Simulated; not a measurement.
# Au4Yb2Si4, PBE: a self-consistent calculation at fixed positions

Program: an electronic-structure code (development build), plane waves with its own PAW datasets. The cell matches entry 1510465 of the Crystallography Open Database, at 1.032 times its volume per atom.

## Input

Lengths are in Å, energies in eV and positions fractional. Keys for the starting density, mixing and convergence are left out.

```yaml
crystal:
  lattice:
    - [0.0, 0.0, 10.15716126]
    - [-4.33271148, 4.33271148, 0.0]
    - [2.16635574, 2.16635574, -5.07858063]
  atoms:
    - { symbol: Au, position: [0.0, 0.75, 0.5] }
    - { symbol: Au, position: [0.5, 0.25, 0.5] }
    - { symbol: Au, position: [0.0, 0.25, 0.5] }
    - { symbol: Au, position: [0.5, 0.75, 0.5] }
    - { symbol: Yb, position: [0.0, 0.0, 0.0] }
    - { symbol: Yb, position: [0.5, 0.5, 0.0] }
    - { symbol: Si, position: [0.375, 0.0, 0.0] }
    - { symbol: Si, position: [0.875, 0.5, 0.0] }
    - { symbol: Si, position: [0.125, 0.5, 0.0] }
    - { symbol: Si, position: [0.625, 0.0, 0.0] }
kpoints:
  mp_grid: { grid: [4, 3, 6], shift: [0.0, 0.5, 0.5] }
magnetization:
  spin_polarized: true
scf:
  occupations: { method: gaussian, width: 0.0281 }
hamiltonian:
  pseudopotentials: { kind: paw }
  xc: pbe
basis:
  ecutwfc: 420
```

## Result

- Free energy: -82735.2774 eV per cell, -8273.5277 eV per atom (its zero depends on the PAW datasets)
- Energy extrapolated to zero smearing: -82735.2762 eV per cell
- Valence electrons: 140
- k-points at the start of the run: 24
- Spin: collinear, with every site's spin moment under 0.01 μB

Electrons near each atom are the smooth valence density's integral over a sphere (radii in Å: Au 1.40, Yb 1.40, Si 1.40). The spheres may overlap, only waves up to 11 Å⁻¹ are summed, and the values aren't ionic charges.

| Atom | Electrons |
|---|---|
| Au 1 | 18.08 |
| Au 2 | 18.08 |
| Au 3 | 18.08 |
| Au 4 | 18.08 |
| Yb 5 | 21.97 |
| Yb 6 | 21.97 |
| Si 7 | 3.54 |
| Si 8 | 3.54 |
| Si 9 | 3.54 |
| Si 10 | 3.54 |

Long-wave Fourier components of the smooth valence density, as its integral over the cell times exp(-iG·r), in electrons:

| h k l | d, Å | Re | Im |
|---|---|---|---|
| 2 0 -1 | 5.079 | -22.3 | 0.00 |
| 1 1 0 | 3.985 | 32.2 | 0.00 |
| 1 1 -1 | 3.985 | 32.2 | 0.00 |
| 1 -1 0 | 3.985 | 32.2 | 0.00 |
| 1 -1 -1 | 3.985 | 32.2 | 0.00 |
| 0 0 1 | 3.064 | -9.98 | 0.00 |
| 0 2 0 | 3.064 | -9.99 | 0.00 |
| 3 1 -2 | 2.668 | 32.4 | 0.00 |
| 3 1 -1 | 2.668 | 32.4 | 0.00 |
| 3 -1 -2 | 2.668 | 32.4 | 0.00 |
| 3 -1 -1 | 2.668 | 32.4 | 0.00 |
| 2 0 0 | 2.623 | 71.1 | 0.00 |
| 2 0 -2 | 2.623 | 71.1 | 0.00 |
| 2 2 -1 | 2.623 | 71.1 | 0.00 |

This state isn't known to be the ground state.
